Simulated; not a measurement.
# RbH2, PBE: a self-consistent calculation at fixed positions

Program: an electronic-structure code (development build), plane waves with its own PAW datasets. The cell is a crystal's, with a point defect. It was generated, and needn't be a real material.

## Input

Lengths are in Å, energies in eV and positions fractional. Keys for the starting density, mixing and convergence are left out.

```yaml
crystal:
  lattice:
    - [-3.078861, -0.038654, 3.06874]
    - [2.909905, 0.036041, 2.899783]
    - [0.074695, 5.776102, -0.002613]
  atoms:
    - { symbol: Rb, position: [0.024319, 0.049824, 0.010652] }
    - { symbol: H, position: [0.964205, 0.990299, 0.492237] }
    - { symbol: H, position: [0.541193, 0.539449, 0.99322] }
kpoints:
  mp_grid: { grid: [4, 5, 3], shift: [0.0, 0.0, 0.0] }
magnetization:
  spin_polarized: false
scf:
  occupations: { method: fermi_dirac, width: 0.0617 }
  lower_state_search: "off"
hamiltonian:
  pseudopotentials: { kind: paw }
  xc: pbe
basis:
  ecutwfc: 420
```

## Result

- Free energy: -3296.5951 eV per cell, -1098.8650 eV per atom (its zero depends on the PAW datasets)
- Energy extrapolated to zero smearing: -3296.5566 eV per cell
- Valence electrons: 11
- k-points at the start of the run: 31
- Spin: not polarised

Electrons near each atom are the smooth valence density's integral over a sphere (radii in Å: Rb 1.40, H 0.66). The spheres may overlap, only waves up to 11 Å⁻¹ are summed, and the values aren't ionic charges.

| Atom | Electrons |
|---|---|
| Rb 1 | 7.44 |
| H 2 | 0.50 |
| H 3 | 0.54 |

Long-wave Fourier components of the smooth valence density, as its integral over the cell times exp(-iG·r), in electrons:

| h k l | d, Å | Re | Im |
|---|---|---|---|
| 0 0 1 | 5.775 | 6.90 | -0.46 |
| 1 0 0 | 4.346 | 5.75 | -0.44 |
| 0 1 0 | 4.108 | 5.34 | -1.46 |
| 1 0 -1 | 3.504 | 3.38 | -0.31 |
| 1 0 1 | 3.442 | 3.23 | -1.10 |
| 0 1 1 | 3.375 | 2.91 | -1.69 |
| 0 1 -1 | 3.320 | 3.07 | -0.93 |
| 1 -1 0 | 2.990 | 5.54 | 0.76 |
| 1 1 0 | 2.981 | 5.01 | -2.06 |
| 0 0 2 | 2.887 | 5.32 | -0.41 |
| 1 -1 -1 | 2.683 | 3.55 | 0.71 |
| 1 1 1 | 2.649 | 3.04 | -2.25 |
| 1 1 -1 | 2.648 | 3.21 | -1.82 |
| 1 -1 1 | 2.628 | 3.51 | 0.21 |

This state isn't known to be the ground state.
